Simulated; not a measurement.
# F8Se2V2, a composed functional: a self-consistent calculation at fixed positions

Program: an electronic-structure code (development build), plane waves with its own PAW datasets. The cell is a known structure type with other elements put in, at an estimated volume. It was generated, and needn't be a real material.

## Input

Lengths are in Å, energies in eV and positions fractional. Keys for the starting density, mixing and convergence are left out.

```yaml
crystal:
  lattice:
    - [2.85944, 4.281754, 0.0]
    - [2.85944, -4.281754, 0.0]
    - [0.0, 0.0, -6.718573]
  atoms:
    - { symbol: F, position: [0.718, 0.772, 0.75] }
    - { symbol: F, position: [0.282, 0.228, 0.25] }
    - { symbol: F, position: [0.772, 0.718, 0.25] }
    - { symbol: F, position: [0.228, 0.282, 0.75] }
    - { symbol: F, position: [0.243, 0.757, 0.978] }
    - { symbol: F, position: [0.757, 0.243, 0.478] }
    - { symbol: F, position: [0.757, 0.243, 0.022] }
    - { symbol: F, position: [0.243, 0.757, 0.522] }
    - { symbol: Se, position: [0.354, 0.646, 0.75] }
    - { symbol: Se, position: [0.646, 0.354, 0.25] }
    - { symbol: V, position: [0.0, 0.0, 0.0] }
    - { symbol: V, position: [0.0, 0.0, 0.5] }
kpoints:
  mp_grid: { grid: [4, 4, 3], shift: [0.5, 0.5, 0.5] }
magnetization:
  spin_polarized: false
scf:
  occupations: { method: fermi_dirac }
  lower_state_search: "off"
hamiltonian:
  pseudopotentials: { kind: paw }
  xc: { exchange: { pbe: 0.76, rpbe: 0.24 }, correlation: vwn5 }
basis:
  ecutwfc: 420
```

## Result

- Free energy: -23420.8584 eV per cell, -1951.7382 eV per atom (its zero depends on the PAW datasets)
- Energy extrapolated to zero smearing: -23420.4977 eV per cell
- Valence electrons: 114
- k-points at the start of the run: 12
- Spin: not polarised

Electrons near each atom are the smooth valence density's integral over a sphere (radii in Å: F 0.96, Se 1.40, V 1.40). The spheres may overlap, only waves up to 11 Å⁻¹ are summed, and the values aren't ionic charges.

| Atom | Electrons |
|---|---|
| F 1 | 6.84 |
| F 2 | 6.84 |
| F 3 | 6.84 |
| F 4 | 6.84 |
| F 5 | 6.80 |
| F 6 | 6.80 |
| F 7 | 6.80 |
| F 8 | 6.80 |
| Se 9 | 16.81 |
| Se 10 | 16.81 |
| V 11 | 12.04 |
| V 12 | 12.04 |

Long-wave Fourier components of the smooth valence density, as its integral over the cell times exp(-iG·r), in electrons:

| h k l | d, Å | Re | Im |
|---|---|---|---|
| 0 1 0 | 4.756 | 5.40 | 0.00 |
| 1 0 0 | 4.756 | 5.40 | 0.00 |
| 1 -1 0 | 4.282 | 12.1 | 0.00 |
| 0 1 1 | 3.882 | -22.8 | 0.00 |
| 0 1 -1 | 3.882 | 22.8 | 0.00 |
| 1 0 1 | 3.882 | 22.8 | 0.00 |
| 1 0 -1 | 3.882 | -22.8 | 0.00 |
| 1 -1 1 | 3.611 | -30.2 | 0.00 |
| 1 -1 -1 | 3.611 | 30.2 | 0.00 |
| 0 0 2 | 3.359 | -5.48 | 0.00 |
| 1 1 0 | 2.859 | 37.4 | 0.00 |
| 0 1 2 | 2.744 | 29.5 | 0.00 |
| 0 1 -2 | 2.744 | 29.5 | 0.00 |
| 1 0 2 | 2.744 | 29.5 | 0.00 |

This state isn't known to be the ground state.
